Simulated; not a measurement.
# S2Nd2F2, a composed functional: a self-consistent calculation at fixed positions

Program: an electronic-structure code (development build), plane waves with its own PAW datasets. The cell is a known structure type with other elements put in, at an estimated volume. It was generated, and needn't be a real material.

## Input

Lengths are in Å, energies in eV and positions fractional. Keys for the starting density, mixing and convergence are left out.

```yaml
crystal:
  lattice:
    - [3.945964, 0.0, 0.0]
    - [0.0, 3.945964, 0.0]
    - [0.0, 0.0, 6.903468]
  atoms:
    - { symbol: S, position: [0.25, 0.25, 0.6485], spin: 0.0 }
    - { symbol: S, position: [0.75, 0.75, 0.3515], spin: 0.0 }
    - { symbol: Nd, position: [0.25, 0.25, 0.231], spin: 3.0 }
    - { symbol: Nd, position: [0.75, 0.75, 0.769], spin: 3.0 }
    - { symbol: F, position: [0.75, 0.25, 0.0], spin: 0.0 }
    - { symbol: F, position: [0.25, 0.75, 0.0], spin: 0.0 }
kpoints:
  mp_grid: { grid: [3, 3, 2], shift: [0, 0, 0] }
magnetization:
  spin_polarized: true
scf:
  occupations: { method: fermi_dirac }
hamiltonian:
  pseudopotentials: { kind: paw }
  xc: { preset: r2scan0, exx: 0.191 }
basis:
  ecutwfc: 500
```

## Result

The hybrid ran on the mesh above. Its free energy and density were then corrected to a 5×5×3 mesh, by adding the change that an r2SCAN run showed between the two meshes.

- Free energy: -18133.0882 eV per cell, -3022.1814 eV per atom (its zero depends on the PAW datasets)
- Valence electrons: 54
- Spin: collinear
- Total spin moment of the cell: about 6.0 μB

Electrons near each atom are the smooth valence density's integral over a sphere (radii in Å: S 1.32, Nd 1.40, F 0.96). The spheres may overlap, only waves up to 11 Å⁻¹ are summed, and the values aren't ionic charges. The spin moments are the program's own, from other spheres that don't overlap.

| Atom | Electrons | Spin moment, μB |
|---|---|---|
| S 1 | 5.47 | -0.04 |
| S 2 | 5.47 | -0.04 |
| Nd 3 | 11.31 | 2.96 |
| Nd 4 | 11.31 | 2.96 |
| F 5 | 6.77 | -0.01 |
| F 6 | 6.77 | -0.01 |

Long-wave Fourier components of the smooth valence density, as its integral over the cell times exp(-iG·r), in electrons:

| h k l | d, Å | Re | Im |
|---|---|---|---|
| 0 0 1 | 6.904 | 9.91 | 0.00 |
| 0 0 2 | 3.452 | -4.95 | 0.00 |
| 0 1 1 | 3.426 | -9.54 | 0.00 |
| 0 1 -1 | 3.426 | 9.54 | 0.00 |
| 1 0 1 | 3.426 | -9.54 | 0.00 |
| 1 0 -1 | 3.426 | 9.54 | 0.00 |
| 1 1 0 | 2.790 | -5.91 | 0.00 |
| 1 -1 0 | 2.790 | 5.91 | 0.00 |
| 0 1 2 | 2.598 | -6.33 | 0.00 |
| 0 1 -2 | 2.598 | 6.33 | 0.00 |
| 1 0 2 | 2.598 | -6.33 | 0.00 |
| 1 0 -2 | 2.598 | 6.33 | 0.00 |
| 1 1 1 | 2.587 | 11.2 | 0.01 |
| 1 1 -1 | 2.587 | 11.2 | -0.01 |

This state isn't known to be the ground state. A hybrid can settle in a wrong state on a partly filled d or f shell, so these values are doubtful.
